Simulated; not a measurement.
# Pr2O2S, a composed functional: a self-consistent calculation at fixed positions

Program: an electronic-structure code (development build), plane waves with its own PAW datasets. The cell is a known structure type with other elements put in, at an estimated volume. It was generated, and needn't be a real material.

## Input

Lengths are in Å, energies in eV and positions fractional. Keys for the starting density, mixing and convergence are left out.

```yaml
crystal:
  lattice:
    - [3.849072, 0.0, 0.0]
    - [-1.924536, 3.333395, 0.0]
    - [0.0, 0.0, 6.65864]
  atoms:
    - { symbol: Pr, position: [0.33333, 0.66666, 0.2783], spin: 2.0 }
    - { symbol: Pr, position: [0.66666, 0.33333, 0.7217], spin: 2.0 }
    - { symbol: O, position: [0.33333, 0.66666, 0.642] }
    - { symbol: O, position: [0.66666, 0.33333, 0.358] }
    - { symbol: S, position: [0.0, 0.0, 0.0] }
kpoints:
  mp_grid: { grid: [5, 5, 3], shift: [0, 0, 0] }
magnetization:
  spin_polarized: true
scf:
  occupations: { method: fermi_dirac }
hamiltonian:
  pseudopotentials: { kind: paw }
  xc: { exchange: pbe, correlation: pbe, exx: { coeff: 0.142 } }
basis:
  ecutwfc: 420
```

## Result

- Free energy: -15918.8423 eV per cell, -3183.7685 eV per atom (its zero depends on the PAW datasets)
- Energy extrapolated to zero smearing: -15918.8423 eV per cell
- Valence electrons: 44
- k-points at the start of the run: 12
- Spin: collinear
- Total spin moment of the cell: about 4.0 μB

Electrons near each atom are the smooth valence density's integral over a sphere (radii in Å: Pr 1.40, O 0.95, S 1.32). The spheres may overlap, only waves up to 11 Å⁻¹ are summed, and the values aren't ionic charges. The spin moments are the program's own, from other spheres that don't overlap.

| Atom | Electrons | Spin moment, μB |
|---|---|---|
| Pr 1 | 10.55 | 1.86 |
| Pr 2 | 10.55 | 1.86 |
| O 3 | 5.76 | -0.02 |
| O 4 | 5.76 | -0.02 |
| S 5 | 5.51 | -0.02 |

Long-wave Fourier components of the smooth valence density, as its integral over the cell times exp(-iG·r), in electrons:

| h k l | d, Å | Re | Im |
|---|---|---|---|
| 0 0 1 | 6.659 | -5.72 | 0.00 |
| 1 0 0 | 3.333 | -8.20 | 0.00 |
| 1 -1 0 | 3.333 | -8.20 | 0.01 |
| 0 1 0 | 3.333 | -8.20 | -0.01 |
| 0 0 2 | 3.329 | -11.0 | 0.00 |
| 1 0 1 | 2.981 | 3.22 | 0.00 |
| 1 0 -1 | 2.981 | 9.99 | 0.00 |
| 0 1 1 | 2.981 | 9.98 | 0.01 |
| 0 1 -1 | 2.981 | 3.21 | 0.01 |
| 1 -1 1 | 2.981 | 9.98 | -0.01 |
| 1 -1 -1 | 2.981 | 3.21 | -0.01 |
| 1 0 2 | 2.356 | 1.72 | 0.00 |
| 1 0 -2 | 2.356 | 9.84 | 0.00 |
| 0 1 2 | 2.356 | 9.84 | 0.01 |

This state isn't known to be the ground state. An open f shell has many self-consistent states, and a run often ends in a higher one.
